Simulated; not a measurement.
# Os4B8, a composed functional: a self-consistent calculation at fixed positions

Program: an electronic-structure code (development build), plane waves with its own PAW datasets. The cell is a slab in vacuum. It was generated, and needn't be a real material.

## Input

Lengths are in Å, energies in eV and positions fractional. Keys for the starting density, mixing and convergence are left out.

```yaml
crystal:
  lattice:
    - [5.87936, 0.0, 0.0]
    - [0.01393, 2.917731, 0.0]
    - [0.0, 0.0, 16.426017]
  atoms:
    - { symbol: Os, position: [0.893586, 0.042821, 0.04217] }
    - { symbol: Os, position: [0.492022, 0.986252, 0.221223] }
    - { symbol: Os, position: [0.339169, 0.473984, 0.067958] }
    - { symbol: Os, position: [0.94586, 0.434201, 0.264925] }
    - { symbol: B, position: [0.61487, 0.993913, 0.091907] }
    - { symbol: B, position: [0.206728, 0.025286, 0.279607] }
    - { symbol: B, position: [0.84106, 0.039989, 0.170509] }
    - { symbol: B, position: [0.39161, 0.044031, 0.343943] }
    - { symbol: B, position: [0.002931, 0.521479, 0.138105] }
    - { symbol: B, position: [0.591588, 0.555317, 0.321535] }
    - { symbol: B, position: [0.630843, 0.466285, 0.012081] }
    - { symbol: B, position: [0.22145, 0.562603, 0.213433] }
kpoints:
  mp_grid: { grid: [3, 6, 1], shift: [0.0, 0.0, 0.0] }
magnetization:
  spin_polarized: false
scf:
  occupations: { method: fermi_dirac }
  lower_state_search: "off"
hamiltonian:
  pseudopotentials: { kind: paw }
  xc: { exchange: { rpbe: 0.89, b88: 0.11 }, correlation: pbesol }
basis:
  ecutwfc: 420
```

## Result

- Free energy: -46913.5147 eV per cell, -3909.4596 eV per atom (its zero depends on the PAW datasets)
- Energy extrapolated to zero smearing: -46913.4295 eV per cell
- Valence electrons: 88
- k-points at the start of the run: 10
- Spin: not polarised

Electrons near each atom are the smooth valence density's integral over a sphere (radii in Å: Os 1.40, B 1.15). The spheres may overlap, only waves up to 11 Å⁻¹ are summed, and the values aren't ionic charges.

| Atom | Electrons |
|---|---|
| Os 1 | 15.47 |
| Os 2 | 15.64 |
| Os 3 | 15.08 |
| Os 4 | 15.63 |
| B 5 | 3.77 |
| B 6 | 4.16 |
| B 7 | 3.57 |
| B 8 | 3.14 |
| B 9 | 3.48 |
| B 10 | 2.86 |
| B 11 | 3.28 |
| B 12 | 3.93 |

Long-wave Fourier components of the smooth valence density, as the integral over the cell of the density times exp(-iG·r), in electrons:

| h k l | d, Å | Re | Im |
|---|---|---|---|
| 0 0 1 | 16.426 | 36.6 | -58.9 |
| 0 0 2 | 8.213 | -11.6 | -24.4 |
| 1 0 0 | 5.879 | -0.03 | 1.08 |
| 1 0 1 | 5.535 | 0.19 | 2.47 |
| 1 0 -1 | 5.535 | 1.60 | 0.04 |
| 0 0 3 | 5.475 | 11.8 | 1.88 |
| 1 0 2 | 4.781 | 0.05 | 3.38 |
| 1 0 -2 | 4.781 | 3.65 | -1.12 |
| 0 0 4 | 4.106 | 22.3 | -20.9 |
| 1 0 3 | 4.007 | 3.37 | 4.58 |
| 1 0 -3 | 4.007 | 9.79 | 1.68 |
| 1 0 4 | 3.367 | 4.26 | -1.83 |
| 1 0 -4 | 3.367 | 6.52 | 12.2 |
| 0 0 5 | 3.285 | -0.77 | -30.6 |

This state isn't known to be the ground state.
